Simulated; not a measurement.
# YSnNi, HSE06: a self-consistent calculation at fixed positions

Program: an electronic-structure code (development build), plane waves with its own PAW datasets. The cell is a known structure type with other elements put in, at an estimated volume. It was generated, and needn't be a real material.

## Input

Lengths are in Å, energies in eV and positions fractional. Keys for the starting density, mixing and convergence are left out.

```yaml
crystal:
  lattice:
    - [0.0, 3.072674, 3.072674]
    - [3.072674, 0.0, 3.072674]
    - [3.072674, 3.072674, 0.0]
  atoms:
    - { symbol: "Y", position: [0.5, 0.5, 0.5] }
    - { symbol: Sn, position: [0.0, 0.0, 0.0] }
    - { symbol: Ni, position: [0.25, 0.25, 0.25] }
kpoints:
  mp_grid: { grid: [3, 3, 3], shift: [0, 0, 0] }
magnetization:
  spin_polarized: false
scf:
  occupations: { method: fermi_dirac, width: 0.0112 }
hamiltonian:
  pseudopotentials: { kind: paw }
  xc: hse06
basis:
  ecutwfc: 420
```

## Result

The hybrid ran on the mesh above. Its free energy and density were then corrected to a 5×5×5 mesh, by adding the change that a PBE run showed between the two meshes.

- Free energy: -15718.8111 eV per cell, -5239.6037 eV per atom (its zero depends on the PAW datasets)
- Valence electrons: 43
- k-points at the start of the run: 4
- Spin: not polarised

Electrons near each atom are the smooth valence density's integral over a sphere (radii in Å: Y 1.40, Sn 1.40, Ni 1.38). The spheres may overlap, only waves up to 11 Å⁻¹ are summed, and the values aren't ionic charges.

| Atom | Electrons |
|---|---|
| Y 1 | 9.09 |
| Sn 2 | 12.57 |
| Ni 3 | 18.01 |

Long-wave Fourier components of the smooth valence density, as the integral over the cell of the density times exp(-iG·r), in electrons:

| h k l | d, Å | Re | Im |
|---|---|---|---|
| 0 0 1 | 3.548 | 3.09 | -14.7 |
| 0 1 0 | 3.548 | 3.09 | -14.7 |
| 1 0 0 | 3.548 | 3.09 | -14.7 |
| 1 1 1 | 3.548 | 3.09 | 14.7 |
| 0 1 1 | 3.073 | -0.16 | 0.00 |
| 1 0 1 | 3.073 | -0.16 | 0.00 |
| 1 1 0 | 3.073 | -0.16 | 0.00 |
| 0 1 -1 | 2.173 | 20.3 | 0.00 |
| 1 0 -1 | 2.173 | 20.3 | 0.00 |
| 1 1 2 | 2.173 | 20.3 | 0.00 |
| 1 2 1 | 2.173 | 20.3 | 0.00 |
| 1 -1 0 | 2.173 | 20.3 | 0.00 |
| 2 1 1 | 2.173 | 20.3 | 0.00 |
| 1 1 -1 | 1.853 | 2.24 | -9.76 |

This state isn't known to be the ground state. Spin polarisation was switched off, and a magnetic state may lie much lower.
